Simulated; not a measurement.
# YbNa7Cl8, r2SCAN +U: a self-consistent calculation at fixed positions

Program: an electronic-structure code (development build), plane waves with its own PAW datasets. The cell is a crystal's, with a point defect. It was generated, and needn't be a real material.

## Input

Lengths are in Å, energies in eV and positions fractional. Keys for the starting density, mixing and convergence are left out.

```yaml
crystal:
  lattice:
    - [0.0, 5.62485007, 5.62485007]
    - [5.62485007, 0.0, 5.62485007]
    - [5.62485007, 5.62485007, 0.0]
  atoms:
    - { symbol: Yb, position: [0.0, 0.0, 0.0], spin: 1.0 }
    - { symbol: Na, position: [0.0, 0.0, 0.5] }
    - { symbol: Na, position: [0.0, 0.5, 0.0] }
    - { symbol: Na, position: [0.0, 0.5, 0.5] }
    - { symbol: Na, position: [0.5, 0.0, 0.0] }
    - { symbol: Na, position: [0.5, 0.0, 0.5] }
    - { symbol: Na, position: [0.5, 0.5, 0.0] }
    - { symbol: Na, position: [0.5, 0.5, 0.5] }
    - { symbol: Cl, position: [0.25, 0.25, 0.25] }
    - { symbol: Cl, position: [0.262087544, 0.262087544, 0.737912456] }
    - { symbol: Cl, position: [0.262087544, 0.737912456, 0.262087544] }
    - { symbol: Cl, position: [0.262087544, 0.737912456, 0.737912456] }
    - { symbol: Cl, position: [0.737912456, 0.262087544, 0.262087544] }
    - { symbol: Cl, position: [0.737912456, 0.262087544, 0.737912456] }
    - { symbol: Cl, position: [0.737912456, 0.737912456, 0.262087544] }
    - { symbol: Cl, position: [0.75, 0.75, 0.75] }
kpoints:
  mp_grid: { grid: [3, 3, 3], shift: [0.0, 0.0, 0.0] }
magnetization:
  spin_polarized: true
scf:
  occupations: { method: fermi_dirac, width: 0.0687 }
hamiltonian:
  pseudopotentials: { kind: paw }
  xc: r2scan
  hubbard:
    projectors: all-electron-ortho-atomic
    sites: [{ species: Yb, l: f, u_eff: 4.45 }]
basis:
  ecutwfc: 500
total_charge: 2
```

## Result

- Free energy: -32936.5715 eV per cell, -2058.5357 eV per atom (its zero depends on the PAW datasets)
- Energy extrapolated to zero smearing: -32936.5301 eV per cell
- Valence electrons: 141
- k-points at the start of the run: 14 (the crystal's symmetry wasn't imposed)
- Spin: collinear
- Total spin moment of the cell: about 0.8 μB

Electrons near each atom are the smooth valence density's integral over a sphere (radii in Å: Yb 1.40, Na 1.40, Cl 1.28). The spheres may overlap, only waves up to 11 Å⁻¹ are summed, and the values aren't ionic charges. The spin moments are the program's own, from other spheres that don't overlap.

| Atom | Electrons | Spin moment, μB |
|---|---|---|
| Yb 1 | 21.46 | 0.81 |
| Na 2 | 8.23 | 0.00 |
| Na 3 | 8.23 | 0.00 |
| Na 4 | 8.23 | 0.00 |
| Na 5 | 8.23 | 0.00 |
| Na 6 | 8.23 | 0.00 |
| Na 7 | 8.23 | 0.00 |
| Na 8 | 8.32 | 0.00 |
| Cl 9 | 6.20 | 0.00 |
| Cl 10 | 6.21 | 0.00 |
| Cl 11 | 6.21 | 0.00 |
| Cl 12 | 6.21 | 0.00 |
| Cl 13 | 6.21 | 0.00 |
| Cl 14 | 6.21 | 0.00 |
| Cl 15 | 6.21 | 0.00 |
| Cl 16 | 6.20 | 0.00 |

Eigenvalues of the Hubbard occupation matrices (spin up; spin down):

- Yb 1 4f: 1.00 1.00 1.00 1.00 1.00 1.00 1.00; 0.20 1.00 1.00 1.00 1.00 1.00 1.00

Long-wave Fourier components of the smooth valence density, as its integral over the cell times exp(-iG·r), in electrons:

| h k l | d, Å | Re | Im |
|---|---|---|---|
| 0 0 1 | 6.495 | 10.3 | 0.00 |
| 0 1 0 | 6.495 | 10.3 | 0.00 |
| 1 0 0 | 6.495 | 10.3 | 0.00 |
| 1 1 1 | 6.495 | 10.3 | 0.00 |
| 0 1 1 | 5.625 | 12.6 | 0.00 |
| 1 0 1 | 5.625 | 12.6 | 0.00 |
| 1 1 0 | 5.625 | 12.6 | 0.00 |
| 0 1 -1 | 3.977 | 11.4 | 0.00 |
| 1 0 -1 | 3.977 | 11.4 | 0.00 |
| 1 1 2 | 3.977 | 11.4 | 0.00 |
| 1 -1 0 | 3.977 | 11.4 | 0.00 |
| 1 2 1 | 3.977 | 11.4 | 0.00 |
| 2 1 1 | 3.977 | 11.4 | 0.00 |
| 0 1 2 | 3.392 | 10.9 | 0.00 |

This state isn't known to be the ground state.
